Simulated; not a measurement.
# Cr8Zr4, PBEsol: a self-consistent calculation at fixed positions

Program: an electronic-structure code (development build), plane waves with its own PAW datasets. The cell is a known structure type with other elements put in, then strained and with its atoms displaced. It was generated, and needn't be a real material.

## Input

Lengths are in Å, energies in eV and positions fractional. Keys for the starting density, mixing and convergence are left out.

```yaml
crystal:
  lattice:
    - [6.287943, 0.010148, 0.013274]
    - [0.006059, 3.774328, 0.007447]
    - [0.015281, 0.014359, 7.255793]
  atoms:
    - { symbol: Cr, position: [0.144786, 0.280838, 0.05681] }
    - { symbol: Cr, position: [0.366322, 0.737755, 0.583498] }
    - { symbol: Cr, position: [0.685868, 0.207028, 0.450038] }
    - { symbol: Cr, position: [0.875871, 0.708019, 0.94035] }
    - { symbol: Zr, position: [0.025761, 0.270277, 0.681124] }
    - { symbol: Zr, position: [0.500447, 0.770408, 0.19111] }
    - { symbol: Zr, position: [0.521197, 0.190862, 0.831859] }
    - { symbol: Zr, position: [0.949648, 0.74842, 0.308687] }
    - { symbol: Cr, position: [0.261374, 0.280226, 0.379166] }
    - { symbol: Cr, position: [0.235187, 0.717903, 0.88236] }
    - { symbol: Cr, position: [0.759697, 0.268078, 0.116347] }
    - { symbol: Cr, position: [0.731703, 0.756655, 0.63425] }
kpoints:
  mp_grid: { grid: [3, 5, 3], shift: [0.0, 0.5, 0.0] }
magnetization:
  spin_polarized: false
scf:
  occupations: { method: fermi_dirac, width: 0.0651 }
  lower_state_search: "off"
hamiltonian:
  pseudopotentials: { kind: paw }
  xc: pbesol
basis:
  ecutwfc: 420
```

## Result

- Free energy: -43302.9692 eV per cell, -3608.5808 eV per atom (its zero depends on the PAW datasets)
- Energy extrapolated to zero smearing: -43302.8659 eV per cell
- Valence electrons: 160
- k-points at the start of the run: 23
- Spin: not polarised

Electrons near each atom are the smooth valence density's integral over a sphere (radii in Å: Cr 1.40, Zr 1.40). The spheres may overlap, only waves up to 11 Å⁻¹ are summed, and the values aren't ionic charges.

| Atom | Electrons |
|---|---|
| Cr 1 | 13.99 |
| Cr 2 | 13.85 |
| Cr 3 | 13.97 |
| Cr 4 | 14.10 |
| Zr 5 | 10.42 |
| Zr 6 | 10.39 |
| Zr 7 | 10.46 |
| Zr 8 | 10.45 |
| Cr 9 | 13.74 |
| Cr 10 | 14.29 |
| Cr 11 | 14.24 |
| Cr 12 | 14.22 |

Long-wave Fourier components of the smooth valence density, as the integral over the cell of the density times exp(-iG·r), in electrons:

| h k l | d, Å | Re | Im |
|---|---|---|---|
| 0 0 1 | 7.256 | 2.66 | 2.65 |
| 1 0 0 | 6.288 | 2.41 | 4.00 |
| 1 0 1 | 4.762 | 17.7 | -4.17 |
| 1 0 -1 | 4.742 | 11.2 | -1.25 |
| 0 1 0 | 3.774 | -5.18 | 0.76 |
| 0 0 2 | 3.628 | 11.7 | -1.94 |
| 0 1 1 | 3.354 | -24.4 | 0.50 |
| 0 1 -1 | 3.343 | 13.2 | 0.18 |
| 1 1 0 | 3.241 | -8.35 | 3.53 |
| 1 -1 0 | 3.232 | -7.20 | 9.08 |
| 1 0 2 | 3.148 | 17.6 | 3.27 |
| 2 0 0 | 3.144 | -25.1 | 1.53 |
| 1 0 -2 | 3.137 | -11.7 | -2.99 |
| 1 1 1 | 2.965 | -1.46 | 0.64 |

This state isn't known to be the ground state. Spin polarisation was switched off, and a magnetic state may lie much lower.
